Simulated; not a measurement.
# Rb2B2H8, a composed functional: a self-consistent calculation at fixed positions

Program: an electronic-structure code (development build), plane waves with its own PAW datasets. The cell is strained, with displaced atoms. It was generated, and needn't be a real material.

## Input

Lengths are in Å, energies in eV and positions fractional. Keys for the starting density, mixing and convergence are left out.

```yaml
crystal:
  lattice:
    - [-0.010694, 4.976776, -0.01158]
    - [5.019099, -0.010694, -0.019107]
    - [2.51912, 2.492082, -3.920496]
  atoms:
    - { symbol: Rb, position: [0.237172, 0.231331, 0.542718] }
    - { symbol: Rb, position: [0.769, 0.773305, 0.458185] }
    - { symbol: B, position: [0.497974, 0.00262, 0.00262] }
    - { symbol: B, position: [0.00122, 0.496776, 0.993788] }
    - { symbol: H, position: [0.456481, 0.208246, 0.845614] }
    - { symbol: H, position: [0.799466, 0.299913, 0.15257] }
    - { symbol: H, position: [0.696649, 0.958691, 0.844333] }
    - { symbol: H, position: [0.056025, 0.554573, 0.151229] }
    - { symbol: H, position: [0.545445, 0.038734, 0.158618] }
    - { symbol: H, position: [0.205382, 0.451258, 0.843526] }
    - { symbol: H, position: [0.29763, 0.798925, 0.152012] }
    - { symbol: H, position: [0.947123, 0.703557, 0.846226] }
kpoints:
  mp_grid: { grid: [4, 4, 5], shift: [0.5, 0.5, 0.0] }
magnetization:
  spin_polarized: false
scf:
  occupations: { method: fermi_dirac }
  lower_state_search: "off"
hamiltonian:
  pseudopotentials: { kind: paw }
  xc: { exchange: r2scan, correlation: pbesol }
basis:
  ecutwfc: 500
```

## Result

- Free energy: -7013.7025 eV per cell, -584.4752 eV per atom (its zero depends on the PAW datasets)
- Energy extrapolated to zero smearing: -7013.7025 eV per cell
- Valence electrons: 32
- k-points at the start of the run: 40
- Spin: not polarised

Electrons near each atom are the smooth valence density's integral over a sphere (radii in Å: Rb 1.40, B 1.15, H 0.66). The spheres may overlap, only waves up to 11 Å⁻¹ are summed, and the values aren't ionic charges.

| Atom | Electrons |
|---|---|
| Rb 1 | 7.59 |
| Rb 2 | 7.59 |
| B 3 | 4.46 |
| B 4 | 4.34 |
| H 5 | 0.94 |
| H 6 | 0.96 |
| H 7 | 0.95 |
| H 8 | 0.88 |
| H 9 | 0.96 |
| H 10 | 0.95 |
| H 11 | 0.94 |
| H 12 | 0.92 |

Long-wave Fourier components of the smooth valence density, as its integral over the cell times exp(-iG·r), in electrons:

| h k l | d, Å | Re | Im |
|---|---|---|---|
| 0 1 1 | 4.237 | 1.64 | -0.25 |
| 0 1 0 | 4.208 | 1.55 | -0.06 |
| 1 0 1 | 4.206 | 1.83 | -0.01 |
| 1 0 0 | 4.188 | 1.08 | -0.09 |
| 0 0 1 | 3.905 | -2.63 | 0.09 |
| 1 -1 0 | 3.542 | 2.99 | -0.02 |
| 1 1 1 | 3.526 | 2.98 | -0.39 |
| 1 1 2 | 2.628 | -10.6 | -2.07 |
| 1 -1 -1 | 2.626 | -10.7 | -2.19 |
| 1 -1 1 | 2.621 | -10.5 | 2.25 |
| 1 1 0 | 2.606 | -10.5 | 2.44 |
| 0 2 1 | 2.510 | 8.76 | -0.16 |
| 2 0 1 | 2.488 | 8.59 | -0.22 |
| 0 1 2 | 2.318 | -2.05 | -0.09 |

This state isn't known to be the ground state.
